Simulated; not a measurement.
# Er3Co9, r2SCAN: a self-consistent calculation at fixed positions

Program: an electronic-structure code (development build), plane waves with its own PAW datasets. The cell is a known structure type with other elements put in, at an estimated volume. It was generated, and needn't be a real material.

## Input

Lengths are in Å, energies in eV and positions fractional. Keys for the starting density, mixing and convergence are left out.

```yaml
crystal:
  lattice:
    - [4.997094, 0.0, 0.0]
    - [-2.498547, 4.327613, 0.0]
    - [-2.498547, 1.442538, 8.096218]
  atoms:
    - { symbol: Er, position: [0.0, 0.0, 0.0] }
    - { symbol: Co, position: [0.5, 0.5, 0.5] }
    - { symbol: Er, position: [0.1399, 0.8601, 0.4197] }
    - { symbol: Er, position: [0.8601, 0.1399, 0.5803] }
    - { symbol: Co, position: [0.3328, 0.6672, 0.9984] }
    - { symbol: Co, position: [0.6672, 0.3328, 0.0016] }
    - { symbol: Co, position: [0.5893, 0.4107, 0.2409] }
    - { symbol: Co, position: [0.5893, 0.9377, 0.2409] }
    - { symbol: Co, position: [0.0623, 0.4107, 0.2409] }
    - { symbol: Co, position: [0.4107, 0.5893, 0.7591] }
    - { symbol: Co, position: [0.9377, 0.5893, 0.7591] }
    - { symbol: Co, position: [0.4107, 0.0623, 0.7591] }
kpoints:
  mp_grid: { grid: [4, 4, 3], shift: [0.5, 0.5, 0.5] }
magnetization:
  spin_polarized: false
scf:
  occupations: { method: gaussian, width: 0.0317 }
  lower_state_search: standard
hamiltonian:
  pseudopotentials: { kind: paw }
  xc: r2scan
basis:
  ecutwfc: 500
```

## Result

- Free energy: -82470.0663 eV per cell, -6872.5055 eV per atom (its zero depends on the PAW datasets)
- Energy extrapolated to zero smearing: -82470.0437 eV per cell
- Valence electrons: 219
- k-points at the start of the run: 16
- Spin: not polarised

Electrons near each atom are the smooth valence density's integral over a sphere (radii in Å: Er 1.40, Co 1.39). The spheres may overlap, only waves up to 11 Å⁻¹ are summed, and the values aren't ionic charges.

| Atom | Electrons |
|---|---|
| Er 1 | 20.04 |
| Co 2 | 16.73 |
| Er 3 | 20.05 |
| Er 4 | 20.05 |
| Co 5 | 16.86 |
| Co 6 | 16.86 |
| Co 7 | 16.87 |
| Co 8 | 16.87 |
| Co 9 | 16.87 |
| Co 10 | 16.87 |
| Co 11 | 16.87 |
| Co 12 | 16.87 |

Long-wave Fourier components of the smooth valence density, as its integral over the cell times exp(-iG·r), in electrons:

| h k l | d, Å | Re | Im |
|---|---|---|---|
| 0 0 1 | 8.096 | 6.39 | 0.00 |
| 0 1 0 | 4.261 | -11.6 | 0.00 |
| 1 0 0 | 4.261 | -11.6 | 0.00 |
| 1 -1 -1 | 4.261 | -11.6 | 0.00 |
| 1 0 -1 | 4.077 | -10.2 | 0.00 |
| 0 1 1 | 4.077 | -10.2 | 0.00 |
| 1 -1 0 | 4.077 | -10.2 | 0.00 |
| 0 0 2 | 4.048 | -7.04 | 0.00 |
| 0 1 -1 | 3.524 | 3.96 | 0.00 |
| 1 0 1 | 3.524 | 3.96 | 0.00 |
| 1 -1 -2 | 3.524 | 3.96 | 0.00 |
| 0 1 2 | 3.231 | -2.92 | 0.00 |
| 1 0 -2 | 3.231 | -2.92 | 0.00 |
| 1 -1 1 | 3.231 | -2.91 | 0.00 |

This state isn't known to be the ground state.
